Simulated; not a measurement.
# H16Ba8, PBE: a self-consistent calculation at fixed positions

Program: an electronic-structure code (development build), plane waves with its own PAW datasets. The cell is strained, with displaced atoms. It was generated, and needn't be a real material.

## Input

Lengths are in Å, energies in eV and positions fractional. Keys for the starting density, mixing and convergence are left out.

```yaml
crystal:
  lattice:
    - [7.15108, 4.2141, -0.106172]
    - [-7.126504, 4.174052, 0.153582]
    - [-0.150261, 0.044691, 7.860257]
  atoms:
    - { symbol: H, position: [0.147933, 0.082046, 0.189737] }
    - { symbol: H, position: [0.654702, 0.616653, 0.175066] }
    - { symbol: H, position: [0.589069, 0.120603, 0.685909] }
    - { symbol: H, position: [0.122722, 0.657769, 0.67348] }
    - { symbol: H, position: [0.900244, 0.343591, 0.325386] }
    - { symbol: H, position: [0.424533, 0.873926, 0.342057] }
    - { symbol: H, position: [0.377795, 0.413831, 0.826736] }
    - { symbol: H, position: [0.87014, 0.908444, 0.802078] }
    - { symbol: Ba, position: [0.721509, 0.49282, 0.907995] }
    - { symbol: Ba, position: [0.258569, 0.996029, 0.881566] }
    - { symbol: Ba, position: [0.500966, 0.266645, 0.394744] }
    - { symbol: Ba, position: [0.975, 0.715361, 0.39733] }
    - { symbol: Ba, position: [0.991317, 0.232738, 0.596975] }
    - { symbol: Ba, position: [0.511543, 0.770378, 0.636876] }
    - { symbol: Ba, position: [0.753026, 0.021317, 0.077474] }
    - { symbol: Ba, position: [0.244259, 0.504752, 0.126732] }
    - { symbol: H, position: [0.944199, 0.328575, 0.913676] }
    - { symbol: H, position: [0.448836, 0.804577, 0.92909] }
    - { symbol: H, position: [0.296635, 0.452328, 0.400011] }
    - { symbol: H, position: [0.768065, 0.94251, 0.416399] }
    - { symbol: H, position: [0.166091, 0.046355, 0.561326] }
    - { symbol: H, position: [0.657045, 0.531455, 0.588514] }
    - { symbol: H, position: [0.521622, 0.148903, 0.090102] }
    - { symbol: H, position: [0.067751, 0.698993, 0.085458] }
kpoints:
  mp_grid: { grid: [3, 3, 3], shift: [0.0, 0.0, 0.0] }
magnetization:
  spin_polarized: false
scf:
  occupations: { method: tetrahedron }
  lower_state_search: "off"
hamiltonian:
  pseudopotentials: { kind: paw }
  xc: pbe
basis:
  ecutwfc: 420
```

## Result

- Free energy: -47860.8422 eV per cell, -1994.2018 eV per atom (its zero depends on the PAW datasets)
- Valence electrons: 96
- k-points at the start of the run: 14
- Spin: not polarised

Electrons near each atom are the smooth valence density's integral over a sphere (radii in Å: H 0.66, Ba 1.40). The spheres may overlap, only waves up to 11 Å⁻¹ are summed, and the values aren't ionic charges.

| Atom | Electrons |
|---|---|
| H 1 | 0.59 |
| H 2 | 0.61 |
| H 3 | 0.61 |
| H 4 | 0.60 |
| H 5 | 0.62 |
| H 6 | 0.59 |
| H 7 | 0.60 |
| H 8 | 0.61 |
| Ba 9 | 7.34 |
| Ba 10 | 7.34 |
| Ba 11 | 7.34 |
| Ba 12 | 7.33 |
| Ba 13 | 7.35 |
| Ba 14 | 7.37 |
| Ba 15 | 7.35 |
| Ba 16 | 7.36 |
| H 17 | 0.64 |
| H 18 | 0.66 |
| H 19 | 0.66 |
| H 20 | 0.63 |
| H 21 | 0.63 |
| H 22 | 0.65 |
| H 23 | 0.64 |
| H 24 | 0.63 |

Long-wave Fourier components of the smooth valence density, as its integral over the cell times exp(-iG·r), in electrons:

| h k l | d, Å | Re | Im |
|---|---|---|---|
| 0 0 1 | 7.856 | 0.50 | 1.04 |
| 1 0 0 | 7.250 | -2.07 | 1.87 |
| 0 1 0 | 7.212 | -0.10 | -0.65 |
| 1 -1 0 | 7.135 | -1.04 | 0.54 |
| 0 1 1 | 5.391 | -0.95 | 5.07 |
| 1 -1 -1 | 5.383 | -1.32 | -0.26 |
| 1 0 -1 | 5.352 | -1.25 | 2.44 |
| 1 0 1 | 5.304 | -2.88 | -2.01 |
| 0 1 -1 | 5.238 | 2.38 | -3.91 |
| 1 -1 1 | 5.186 | -3.13 | 1.02 |
| 1 1 0 | 4.194 | 0.19 | -0.26 |
| 2 -1 0 | 4.148 | -0.84 | 2.30 |
| 1 -2 0 | 4.127 | -2.06 | 3.86 |
| 0 0 2 | 3.928 | 8.10 | 0.65 |

This state isn't known to be the ground state.
